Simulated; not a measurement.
# Pb2NiTeO6, PBE: a self-consistent calculation at fixed positions

Program: an electronic-structure code (development build), plane waves with its own PAW datasets. The cell is a crystal's, with a point defect. It was generated, and needn't be a real material. It carries a charge of +2 e.

## Input

Lengths are in Å, energies in eV and positions fractional. Keys for the starting density, mixing and convergence are left out.

```yaml
crystal:
  lattice:
    - [-2.826292, 2.804778, 4.005939]
    - [2.828869, -2.8765, 4.058491]
    - [2.806318, 2.856525, -4.056669]
  atoms:
    - { symbol: Pb, position: [0.265327, 0.775516, 0.507305] }
    - { symbol: Pb, position: [0.773032, 0.247506, 0.483966] }
    - { symbol: Ni, position: [0.979601, 0.011354, 0.985909] }
    - { symbol: Te, position: [0.465279, 0.474612, 0.963115] }
    - { symbol: O, position: [0.234431, 0.224668, 0.505461] }
    - { symbol: O, position: [0.319852, 0.752064, 0.042599] }
    - { symbol: O, position: [0.759074, 0.733534, 0.471222] }
    - { symbol: O, position: [0.749625, 0.256678, 0.0241] }
    - { symbol: O, position: [0.227588, 0.267999, 0.985169] }
    - { symbol: O, position: [0.758247, 0.780661, 0.024133] }
kpoints:
  mp_grid: { grid: [4, 4, 5], shift: [0.5, 0.0, 0.5] }
magnetization:
  spin_polarized: false
scf:
  occupations: { method: fermi_dirac }
  lower_state_search: "off"
hamiltonian:
  pseudopotentials: { kind: paw }
  xc: pbe
total_charge: 2
basis:
  ecutwfc: 420
```

## Result

- Free energy: -40050.8835 eV per cell, -4005.0883 eV per atom (its zero depends on the PAW datasets)
- Energy extrapolated to zero smearing: -40050.7464 eV per cell
- Valence electrons: 96
- k-points at the start of the run: 40
- Spin: not polarised

Electrons near each atom are the smooth valence density's integral over a sphere (radii in Å: Pb 1.40, Ni 1.38, Te 1.40, O 0.95). The spheres may overlap, only waves up to 11 Å⁻¹ are summed, and the values aren't ionic charges.

| Atom | Electrons |
|---|---|
| Pb 1 | 11.62 |
| Pb 2 | 11.63 |
| Ni 3 | 17.47 |
| Te 4 | 15.39 |
| O 5 | 5.71 |
| O 6 | 5.75 |
| O 7 | 5.52 |
| O 8 | 5.57 |
| O 9 | 5.66 |
| O 10 | 5.48 |

Long-wave Fourier components of the smooth valence density, as the integral over the cell of the density times exp(-iG·r), in electrons:

| h k l | d, Å | Re | Im |
|---|---|---|---|
| 0 1 -1 | 4.672 | -0.08 | -1.67 |
| 0 1 0 | 4.620 | 5.94 | -3.16 |
| 1 0 -1 | 4.618 | -2.44 | 1.12 |
| 1 0 0 | 4.595 | 3.72 | -0.17 |
| 1 1 -1 | 4.032 | 17.4 | 6.52 |
| 1 -1 0 | 4.008 | 17.4 | 7.29 |
| 0 0 1 | 3.979 | 16.8 | 0.22 |
| 0 2 -1 | 2.861 | 26.9 | -2.00 |
| 1 1 -2 | 2.850 | 27.0 | -3.88 |
| 1 -1 1 | 2.830 | 26.9 | 10.9 |
| 2 0 -1 | 2.824 | 26.7 | 0.86 |
| 1 -1 -1 | 2.817 | 26.5 | 2.25 |
| 1 1 0 | 2.815 | 25.9 | -1.11 |
| 1 2 -2 | 2.445 | 2.76 | -3.11 |

This state isn't known to be the ground state. Spin polarisation was switched off, and a magnetic state may lie much lower.
